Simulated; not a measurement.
# N3P3Ti3, PBE: a self-consistent calculation at fixed positions

Program: an electronic-structure code (development build), plane waves with its own PAW datasets. The cell is a known structure type with other elements put in, then strained and with its atoms displaced. It was generated, and needn't be a real material.

## Input

Lengths are in Å, energies in eV and positions fractional. Keys for the starting density, mixing and convergence are left out.

```yaml
crystal:
  lattice:
    - [6.131525, 0.023835, -0.013023]
    - [-3.045121, 5.263983, -0.017247]
    - [-0.006694, -0.014102, 3.196024]
  atoms:
    - { symbol: "N", position: [0.271561, 0.005135, 0.024522] }
    - { symbol: "N", position: [0.758843, 0.75907, 0.972887] }
    - { symbol: "N", position: [0.027422, 0.243915, 0.992176] }
    - { symbol: P, position: [0.297716, 0.658796, 0.00102] }
    - { symbol: P, position: [0.641937, 0.307251, 0.029496] }
    - { symbol: Ti, position: [0.555886, 0.958184, 0.463667] }
    - { symbol: Ti, position: [0.452951, 0.420012, 0.536143] }
    - { symbol: Ti, position: [0.967097, 0.562279, 0.44468] }
    - { symbol: P, position: [0.995897, 0.010125, 0.511944] }
kpoints:
  mp_grid: { grid: [4, 4, 6], shift: [0.5, 0.0, 0.5] }
magnetization:
  spin_polarized: false
scf:
  occupations: { method: fermi_dirac }
  lower_state_search: "off"
hamiltonian:
  pseudopotentials: { kind: paw }
  xc: pbe
basis:
  ecutwfc: 420
```

## Result

- Free energy: -10914.3135 eV per cell, -1212.7015 eV per atom (its zero depends on the PAW datasets)
- Energy extrapolated to zero smearing: -10914.2286 eV per cell
- Valence electrons: 66
- k-points at the start of the run: 48
- Spin: not polarised

Electrons near each atom are the smooth valence density's integral over a sphere (radii in Å: N 1.02, P 1.39, Ti 1.40). The spheres may overlap, only waves up to 11 Å⁻¹ are summed, and the values aren't ionic charges.

| Atom | Electrons |
|---|---|
| N 1 | 4.63 |
| N 2 | 4.61 |
| N 3 | 4.63 |
| P 4 | 5.16 |
| P 5 | 5.37 |
| Ti 6 | 11.34 |
| Ti 7 | 11.31 |
| Ti 8 | 11.28 |
| P 9 | 4.77 |

Long-wave Fourier components of the smooth valence density, as its integral over the cell times exp(-iG·r), in electrons:

| h k l | d, Å | Re | Im |
|---|---|---|---|
| 1 0 0 | 5.319 | -5.04 | 1.37 |
| 1 -1 0 | 5.284 | -2.43 | -2.06 |
| 0 1 0 | 5.276 | -3.26 | 0.91 |
| 0 0 1 | 3.196 | -9.64 | -2.70 |
| 2 -1 0 | 3.066 | -4.80 | -3.59 |
| 1 1 0 | 3.061 | -8.40 | 2.02 |
| 1 -2 0 | 3.041 | -4.09 | 11.2 |
| 1 0 -1 | 2.749 | 5.75 | -0.65 |
| 0 1 -1 | 2.744 | 4.54 | -0.19 |
| 1 -1 1 | 2.736 | 3.63 | 6.50 |
| 1 -1 -1 | 2.733 | 5.52 | -4.66 |
| 1 0 1 | 2.730 | 7.13 | -4.19 |
| 0 1 1 | 2.723 | 7.29 | -2.06 |
| 2 0 0 | 2.660 | 13.4 | 1.63 |

This state isn't known to be the ground state.
